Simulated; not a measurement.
# Sr2MoFeO6, PBE +U: a self-consistent calculation at fixed positions

Program: an electronic-structure code (development build), plane waves with its own PAW datasets. The cell is strained, with displaced atoms. It was generated, and needn't be a real material.

## Input

Lengths are in Å, energies in eV and positions fractional. Keys for the starting density, mixing and convergence are left out.

```yaml
crystal:
  lattice:
    - [0.058832, 5.554575, 0.023331]
    - [5.841725, 0.058832, 0.023534]
    - [2.933582, 2.790151, -3.973943]
  atoms:
    - { symbol: Sr, position: [0.74504, 0.254801, 0.498962] }
    - { symbol: Sr, position: [0.254003, 0.755886, 0.49827] }
    - { symbol: Mo, position: [0.499925, 0.50446, 0.002293] }
    - { symbol: Fe, position: [0.000193, 0.001397, 0.991074] }
    - { symbol: O, position: [0.236934, 0.235166, 0.526877] }
    - { symbol: O, position: [0.766483, 0.768431, 0.468944] }
    - { symbol: O, position: [0.250614, 0.24641, 0.004476] }
    - { symbol: O, position: [0.255487, 0.751254, 0.002447] }
    - { symbol: O, position: [0.753838, 0.75197, 0.000344] }
    - { symbol: O, position: [0.749288, 0.24779, 0.00972] }
  symmetry: { detect: false, time_reversal: true }
kpoints:
  mp_grid: { grid: [4, 4, 5], shift: [0.0, 0.5, 0.0] }
magnetization:
  spin_polarized: true
scf:
  occupations: { method: fermi_dirac }
  lower_state_search: "off"
hamiltonian:
  pseudopotentials: { kind: paw }
  xc: pbe
  hubbard:
    projectors: all-electron-ortho-atomic
    sites:
      - { species: Fe, l: d, u_eff: 6.57 }
      - { species: Mo, l: d, u_eff: 2.65 }
      - { species: O, l: p, u_eff: 1.37 }
basis:
  ecutwfc: 420
```

## Result

- Free energy: -19927.9354 eV per cell, -1992.7935 eV per atom (its zero depends on the PAW datasets)
- Energy extrapolated to zero smearing: -19927.9216 eV per cell
- Valence electrons: 86
- k-points at the start of the run: 40
- Spin: collinear
- Total spin moment of the cell: about 4.0 μB

Electrons near each atom are the smooth valence density's integral over a sphere (radii in Å: Sr 1.40, Mo 1.40, Fe 1.40, O 0.95). The spheres may overlap, only waves up to 11 Å⁻¹ are summed, and the values aren't ionic charges. The spin moments are the program's own, from other spheres that don't overlap.

| Atom | Electrons | Spin moment, μB |
|---|---|---|
| Sr 1 | 8.00 | 0.00 |
| Sr 2 | 7.99 | 0.00 |
| Mo 3 | 12.83 | -0.50 |
| Fe 4 | 16.12 | 3.90 |
| O 5 | 5.74 | 0.08 |
| O 6 | 5.71 | 0.08 |
| O 7 | 5.69 | 0.06 |
| O 8 | 5.73 | 0.08 |
| O 9 | 5.72 | 0.06 |
| O 10 | 5.72 | 0.09 |

Long-wave Fourier components of the smooth valence density, as the integral over the cell of the density times exp(-iG·r), in electrons:

| h k l | d, Å | Re | Im |
|---|---|---|---|
| 0 1 0 | 4.734 | 4.45 | 0.14 |
| 0 1 1 | 4.698 | 3.69 | 1.03 |
| 1 0 0 | 4.579 | 3.53 | -0.01 |
| 1 0 1 | 4.544 | 4.33 | 0.86 |
| 1 1 1 | 4.067 | 20.3 | 0.09 |
| 0 0 1 | 3.997 | 20.3 | -0.23 |
| 1 -1 0 | 3.984 | 20.3 | -0.09 |
| 0 2 1 | 2.920 | 18.3 | -0.37 |
| 1 1 0 | 2.867 | 18.0 | -0.41 |
| 1 1 2 | 2.834 | 17.6 | 0.13 |
| 1 -1 -1 | 2.822 | 17.7 | -0.08 |
| 1 -1 1 | 2.821 | 17.7 | 1.26 |
| 2 0 1 | 2.777 | 17.2 | 1.50 |
| 1 2 1 | 2.487 | 4.43 | 0.78 |

This state isn't known to be the ground state.
